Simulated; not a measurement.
# B2La5N6, PBE: a self-consistent calculation at fixed positions

Program: an electronic-structure code (development build), plane waves with its own PAW datasets. The cell is a slab in vacuum. It was generated, and needn't be a real material.

## Input

Lengths are in Å, energies in eV and positions fractional. Keys for the starting density, mixing and convergence are left out.

```yaml
crystal:
  lattice:
    - [9.347948, 0.0, 0.0]
    - [0.006448, 3.77986, 0.0]
    - [0.0, 0.0, 19.96479695]
  atoms:
    - { symbol: B, position: [0.699636, 0.636293, 0.53287664] }
    - { symbol: B, position: [0.555144, 0.648874, 0.60500168] }
    - { symbol: La, position: [0.475086, 0.143881, 0.49455257] }
    - { symbol: La, position: [0.801378, 0.148906, 0.64306398] }
    - { symbol: La, position: [0.875958, 0.135077, 0.45301159] }
    - { symbol: La, position: [0.194227, 0.661584, 0.37700844] }
    - { symbol: "N", position: [0.417387, 0.596952, 0.58147037] }
    - { symbol: "N", position: [0.867293, 0.642401, 0.55489576] }
    - { symbol: "N", position: [0.160227, 0.156438, 0.47192084] }
    - { symbol: "N", position: [0.919669, 0.654576, 0.35693602] }
    - { symbol: La, position: [0.139136, 0.630214, 0.56611717] }
    - { symbol: "N", position: [0.435648, 0.159395, 0.36437108] }
    - { symbol: "N", position: [0.6574, 0.653474, 0.45804386] }
kpoints:
  mp_grid: { grid: [2, 5, 1], shift: [0.5, 0.0, 0.0] }
magnetization:
  spin_polarized: false
scf:
  occupations: { method: fermi_dirac }
hamiltonian:
  pseudopotentials: { kind: paw }
  xc: pbe
basis:
  ecutwfc: 420
```

## Result

- Free energy: -33869.0940 eV per cell, -2605.3149 eV per atom (its zero depends on the PAW datasets)
- Energy extrapolated to zero smearing: -33868.8575 eV per cell
- Valence electrons: 91
- k-points at the start of the run: 5
- Spin: not polarised

Electrons near each atom are the smooth valence density's integral over a sphere (radii in Å: B 1.15, La 1.40, N 1.02). The spheres may overlap, only waves up to 11 Å⁻¹ are summed, and the values aren't ionic charges.

| Atom | Electrons |
|---|---|
| B 1 | 3.34 |
| B 2 | 3.31 |
| La 3 | 8.23 |
| La 4 | 8.18 |
| La 5 | 8.17 |
| La 6 | 8.15 |
| N 7 | 4.99 |
| N 8 | 4.83 |
| N 9 | 4.63 |
| N 10 | 4.41 |
| La 11 | 8.19 |
| N 12 | 4.32 |
| N 13 | 4.79 |

Long-wave Fourier components of the smooth valence density, as the integral over the cell of the density times exp(-iG·r), in electrons:

| h k l | d, Å | Re | Im |
|---|---|---|---|
| 0 0 1 | 19.965 | -75.3 | -1.73 |
| 0 0 2 | 9.982 | 39.2 | 1.86 |
| 1 0 0 | 9.348 | 5.06 | 3.25 |
| 1 0 1 | 8.466 | -11.4 | -3.68 |
| 1 0 -1 | 8.466 | 5.41 | -0.65 |
| 1 0 2 | 6.823 | 7.66 | 2.90 |
| 1 0 -2 | 6.823 | -10.3 | -2.12 |
| 0 0 3 | 6.655 | -5.91 | 0.33 |
| 1 0 3 | 5.421 | 3.23 | -2.78 |
| 1 0 -3 | 5.421 | 5.50 | 1.96 |
| 0 0 4 | 4.991 | -8.97 | -3.45 |
| 2 0 0 | 4.674 | -1.32 | 6.36 |
| 2 0 1 | 4.551 | 0.28 | -6.52 |
| 2 0 -1 | 4.551 | 0.39 | -0.47 |

This state isn't known to be the ground state.
